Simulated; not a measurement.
# La2GeMgO6, PBE: a self-consistent calculation at fixed positions

Program: an electronic-structure code (development build), plane waves with its own PAW datasets. The cell matches entry 7117794 of the Crystallography Open Database, at 1.024 times its volume per atom.

## Input

Lengths are in Å, energies in eV and positions fractional. Keys for the starting density, mixing and convergence are left out.

```yaml
crystal:
  lattice:
    - [2.777769, 1.603744, 4.47786]
    - [-2.777769, 1.603744, 4.47786]
    - [0.0, -3.207489, 4.47786]
  atoms:
    - { symbol: La, position: [0.752, 0.752, 0.752] }
    - { symbol: Ge, position: [0.503, 0.503, 0.503] }
    - { symbol: Mg, position: [0.0, 0.0, 0.0] }
    - { symbol: O, position: [0.69, 0.255, 0.789] }
    - { symbol: O, position: [0.789, 0.69, 0.255] }
    - { symbol: O, position: [0.255, 0.789, 0.69] }
    - { symbol: O, position: [0.208, 0.324, 0.735] }
    - { symbol: O, position: [0.735, 0.208, 0.324] }
    - { symbol: O, position: [0.324, 0.735, 0.208] }
    - { symbol: La, position: [0.248, 0.248, 0.248] }
kpoints:
  mp_grid: { grid: [4, 4, 4], shift: [0.0, 0.0, 0.0] }
magnetization:
  spin_polarized: false
scf:
  occupations: { method: fermi_dirac }
  lower_state_search: "off"
hamiltonian:
  pseudopotentials: { kind: paw }
  xc: pbe
basis:
  ecutwfc: 420
```

## Result

- Free energy: -22136.6835 eV per cell, -2213.6684 eV per atom (its zero depends on the PAW datasets)
- Energy extrapolated to zero smearing: -22136.6835 eV per cell
- Valence electrons: 82
- k-points at the start of the run: 14
- Spin: not polarised

Electrons near each atom are the smooth valence density's integral over a sphere (radii in Å: La 1.40, Ge 1.40, Mg 1.40, O 0.95). The spheres may overlap, only waves up to 11 Å⁻¹ are summed, and the values aren't ionic charges.

| Atom | Electrons |
|---|---|
| La 1 | 8.17 |
| Ge 2 | 14.81 |
| Mg 3 | 9.74 |
| O 4 | 5.75 |
| O 5 | 5.75 |
| O 6 | 5.75 |
| O 7 | 5.75 |
| O 8 | 5.75 |
| O 9 | 5.75 |
| La 10 | 8.13 |

Long-wave Fourier components of the smooth valence density, as its integral over the cell times exp(-iG·r), in electrons:

| h k l | d, Å | Re | Im |
|---|---|---|---|
| 1 0 0 | 4.529 | -5.29 | 0.42 |
| 0 0 1 | 4.529 | -5.29 | 0.42 |
| 0 1 0 | 4.529 | -5.29 | 0.42 |
| 1 1 1 | 4.478 | -6.91 | 0.62 |
| 1 0 1 | 3.911 | 16.4 | 0.23 |
| 0 1 1 | 3.911 | 16.4 | 0.23 |
| 1 1 0 | 3.911 | 16.4 | 0.23 |
| 0 1 -1 | 2.778 | 13.6 | 0.75 |
| 1 0 -1 | 2.778 | 13.6 | -0.75 |
| 1 -1 0 | 2.778 | 13.6 | 0.75 |
| 2 1 1 | 2.754 | 15.4 | -0.14 |
| 1 1 2 | 2.754 | 15.4 | -0.14 |
| 1 2 1 | 2.754 | 15.4 | -0.14 |
| 1 1 -1 | 2.368 | -0.86 | -0.48 |

This state isn't known to be the ground state.
